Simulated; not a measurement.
# Ba2Fe2O6, r2SCAN +U: a self-consistent calculation at fixed positions

Program: an electronic-structure code (development build), plane waves with its own PAW datasets. The cell is a known structure type with other elements put in, at an estimated volume. It was generated, and needn't be a real material.

## Input

Lengths are in Å, energies in eV and positions fractional. Keys for the starting density, mixing and convergence are left out.

```yaml
crystal:
  lattice:
    - [3.97469265, 0.0, 3.97469265]
    - [0.0, 3.97469265, 0.0]
    - [3.97469265, 0.0, -3.97469265]
  atoms:
    - { symbol: Ba, position: [0.0, 0.0, 0.0] }
    - { symbol: Ba, position: [0.5, 0.0, 0.5] }
    - { symbol: Fe, position: [0.0, 0.5, 0.5] }
    - { symbol: Fe, position: [0.5, 0.5, 0.0] }
    - { symbol: O, position: [0.25, 0.5, 0.25] }
    - { symbol: O, position: [0.75, 0.5, 0.75] }
    - { symbol: O, position: [0.25, 0.5, 0.75] }
    - { symbol: O, position: [0.75, 0.5, 0.25] }
    - { symbol: O, position: [0.0, 0.0, 0.5] }
    - { symbol: O, position: [0.5, 0.0, 0.0] }
kpoints:
  mp_grid: { grid: [3, 5, 3], shift: [0.0, 0.5, 0.0] }
magnetization:
  spin_polarized: true
scf:
  occupations: { method: cold, width: 0.0481 }
hamiltonian:
  pseudopotentials: { kind: paw }
  xc: r2scan
  hubbard: { projectors: atomic, sites: [{ species: Fe, l: d, u_eff: 1.07 }] }
basis:
  ecutwfc: 500
```

## Result

- Free energy: -24317.1990 eV per cell, -2431.7199 eV per atom (its zero depends on the PAW datasets)
- Energy extrapolated to zero smearing: -24317.1989 eV per cell
- Valence electrons: 88
- k-points at the start of the run: 23 (the crystal's symmetry wasn't imposed)
- Spin: collinear
- Total spin moment of the cell: about 8.3 μB

Electrons near each atom are the smooth valence density's integral over a sphere (radii in Å: Ba 1.40, Fe 1.40, O 0.95). The spheres may overlap, only waves up to 11 Å⁻¹ are summed, and the values aren't ionic charges. The spin moments are the program's own, from other spheres that don't overlap.

| Atom | Electrons | Spin moment, μB |
|---|---|---|
| Ba 1 | 7.44 | 0.01 |
| Ba 2 | 7.44 | 0.01 |
| Fe 3 | 15.97 | 3.45 |
| Fe 4 | 15.97 | 3.45 |
| O 5 | 5.67 | 0.14 |
| O 6 | 5.67 | 0.14 |
| O 7 | 5.67 | 0.14 |
| O 8 | 5.67 | 0.14 |
| O 9 | 5.67 | 0.11 |
| O 10 | 5.67 | 0.11 |

Long-wave Fourier components of the smooth valence density, as its integral over the cell times exp(-iG·r), in electrons:

| h k l | d, Å | Re | Im |
|---|---|---|---|
| 0 1 0 | 3.975 | -25.1 | 0.00 |
| 1 0 1 | 3.975 | -25.1 | 0.00 |
| 1 0 -1 | 3.975 | -25.1 | 0.00 |
| 0 0 2 | 2.811 | 18.8 | 0.00 |
| 1 1 1 | 2.811 | 18.8 | 0.00 |
| 1 1 -1 | 2.811 | 18.8 | 0.00 |
| 1 -1 1 | 2.811 | 18.8 | 0.00 |
| 1 -1 -1 | 2.811 | 18.8 | 0.00 |
| 2 0 0 | 2.811 | 18.8 | 0.00 |
| 0 1 2 | 2.295 | 6.32 | 0.00 |
| 0 1 -2 | 2.295 | 6.32 | 0.00 |
| 2 1 0 | 2.295 | 6.32 | 0.00 |
| 2 -1 0 | 2.295 | 6.32 | 0.00 |
| 0 2 0 | 1.987 | 36.3 | 0.00 |

This state isn't known to be the ground state.
